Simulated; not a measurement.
# InSiTe3, LDA with spin-orbit coupling: a self-consistent calculation at fixed positions

Program: an electronic-structure code (development build), plane waves with its own PAW datasets. The cell is strained, with displaced atoms. It was generated, and needn't be a real material.

## Input

Lengths are in Å, energies in eV and positions fractional. Keys for the starting density, mixing and convergence are left out.

```yaml
crystal:
  lattice:
    - [3.5241, 6.072307, -0.014539]
    - [-3.598334, 6.115166, -0.061551]
    - [0.047406, -0.044299, 7.331636]
  atoms:
    - { symbol: In, position: [0.351924, 0.336887, 0.472258] }
    - { symbol: Si, position: [0.012874, 0.999141, 0.313584] }
    - { symbol: Te, position: [0.007888, 0.652517, 0.234109] }
    - { symbol: Te, position: [0.31498, 0.016414, 0.242985] }
    - { symbol: Te, position: [0.666762, 0.346171, 0.246391] }
kpoints:
  mp_grid: { grid: [3, 3, 3], shift: [0.5, 0.0, 0.0] }
magnetization:
  noncollinear: true
  spin_orbit: true
scf:
  occupations: { method: fermi_dirac }
hamiltonian:
  pseudopotentials: { kind: paw_fr }
  xc: lda
basis:
  ecutwfc: 420
```

## Result

- Free energy: -26554.7752 eV per cell, -5310.9550 eV per atom (its zero depends on the PAW datasets)
- Energy extrapolated to zero smearing: -26554.7166 eV per cell
- Valence electrons: 65
- k-points at the start of the run: 14
- Spin: spinor wavefunctions, with every site's spin moment under 0.01 μB

Electrons near each atom are the smooth valence density's integral over a sphere (radii in Å: In 1.40, Si 1.40, Te 1.40). The spheres may overlap, only waves up to 11 Å⁻¹ are summed, and the values aren't ionic charges.

| Atom | Electrons |
|---|---|
| In 1 | 11.40 |
| Si 2 | 3.42 |
| Te 3 | 14.07 |
| Te 4 | 14.24 |
| Te 5 | 14.10 |

Long-wave Fourier components of the smooth valence density, as the integral over the cell of the density times exp(-iG·r), in electrons:

| h k l | d, Å | Re | Im |
|---|---|---|---|
| 0 0 1 | 7.331 | -10.2 | -48.1 |
| 0 1 0 | 6.181 | -4.99 | -10.9 |
| 1 0 0 | 6.117 | -2.37 | -10.5 |
| 1 1 0 | 6.093 | -1.70 | 8.54 |
| 0 1 -1 | 4.766 | 6.89 | 8.61 |
| 1 1 -1 | 4.714 | 2.20 | -7.32 |
| 1 0 1 | 4.708 | 3.12 | 5.36 |
| 0 1 1 | 4.685 | 1.13 | 9.78 |
| 1 0 -1 | 4.685 | 8.77 | 9.91 |
| 1 1 1 | 4.658 | 2.32 | -9.60 |
| 0 0 2 | 3.665 | -25.5 | 0.67 |
| 1 -1 0 | 3.561 | -4.33 | -29.3 |
| 1 2 0 | 3.547 | -7.07 | -28.4 |
| 2 1 0 | 3.510 | -6.49 | 24.9 |

This state isn't known to be the ground state.
